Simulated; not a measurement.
# Sb2TeSe2, ωPBEh: a self-consistent calculation at fixed positions

Program: an electronic-structure code (development build), plane waves with its own PAW datasets. The cell is strained, with displaced atoms. It was generated, and needn't be a real material.

## Input

Lengths are in Å, energies in eV and positions fractional. Keys for the starting density, mixing and convergence are left out.

```yaml
crystal:
  lattice:
    - [2.00285, 3.537445, -0.03577]
    - [-1.986612, 3.52807, -0.010168]
    - [-0.066626, -2.418587, 9.759289]
  atoms:
    - { symbol: Sb, position: [0.370176, 0.423346, 0.150336] }
    - { symbol: Sb, position: [0.559988, 0.647395, 0.788537] }
    - { symbol: Te, position: [0.173221, 0.194418, 0.609296] }
    - { symbol: Se, position: [0.781063, 0.753656, 0.342485] }
    - { symbol: Se, position: [0.06054, 0.979812, 0.968981] }
kpoints:
  mp_grid: { grid: [4, 4, 1], shift: [0, 0, 0] }
magnetization:
  spin_polarized: false
scf:
  occupations: { method: methfessel_paxton, width: 0.0308 }
hamiltonian:
  pseudopotentials: { kind: paw }
  xc: wpbeh
basis:
  ecutwfc: 420
```

## Result

The hybrid ran on the mesh above. Its free energy and density were then corrected to a 5×5×2 mesh, by adding the change that a PBE run showed between the two meshes.

- Free energy: -30892.2812 eV per cell, -6178.4562 eV per atom (its zero depends on the PAW datasets)
- Valence electrons: 78
- k-points at the start of the run: 10
- Spin: not polarised

Electrons near each atom are the smooth valence density's integral over a sphere (radii in Å: Sb 1.40, Te 1.40, Se 1.40). The spheres may overlap, only waves up to 11 Å⁻¹ are summed, and the values aren't ionic charges.

| Atom | Electrons |
|---|---|
| Sb 1 | 12.82 |
| Sb 2 | 13.05 |
| Te 3 | 14.08 |
| Se 4 | 14.80 |
| Se 5 | 15.08 |

Long-wave Fourier components of the smooth valence density, as the integral over the cell of the density times exp(-iG·r), in electrons:

| h k l | d, Å | Re | Im |
|---|---|---|---|
| 0 0 1 | 9.743 | 6.53 | 1.92 |
| 0 0 2 | 4.871 | -4.51 | -0.43 |
| 1 1 -1 | 3.512 | 0.74 | -2.84 |
| 1 0 0 | 3.449 | 2.29 | -5.55 |
| 0 1 0 | 3.445 | 1.03 | 6.65 |
| 1 1 0 | 3.424 | -1.93 | -8.15 |
| 1 0 -1 | 3.399 | -7.41 | -6.60 |
| 0 1 -1 | 3.370 | -2.41 | -3.68 |
| 0 0 3 | 3.248 | 10.5 | 3.34 |
| 1 1 -2 | 3.197 | 6.03 | 0.76 |
| 0 1 1 | 3.138 | 6.49 | 6.85 |
| 1 0 1 | 3.121 | 6.64 | -6.59 |
| 1 0 -2 | 3.014 | 42.6 | -14.0 |
| 1 1 1 | 3.006 | 45.1 | 11.6 |

This state isn't known to be the ground state.
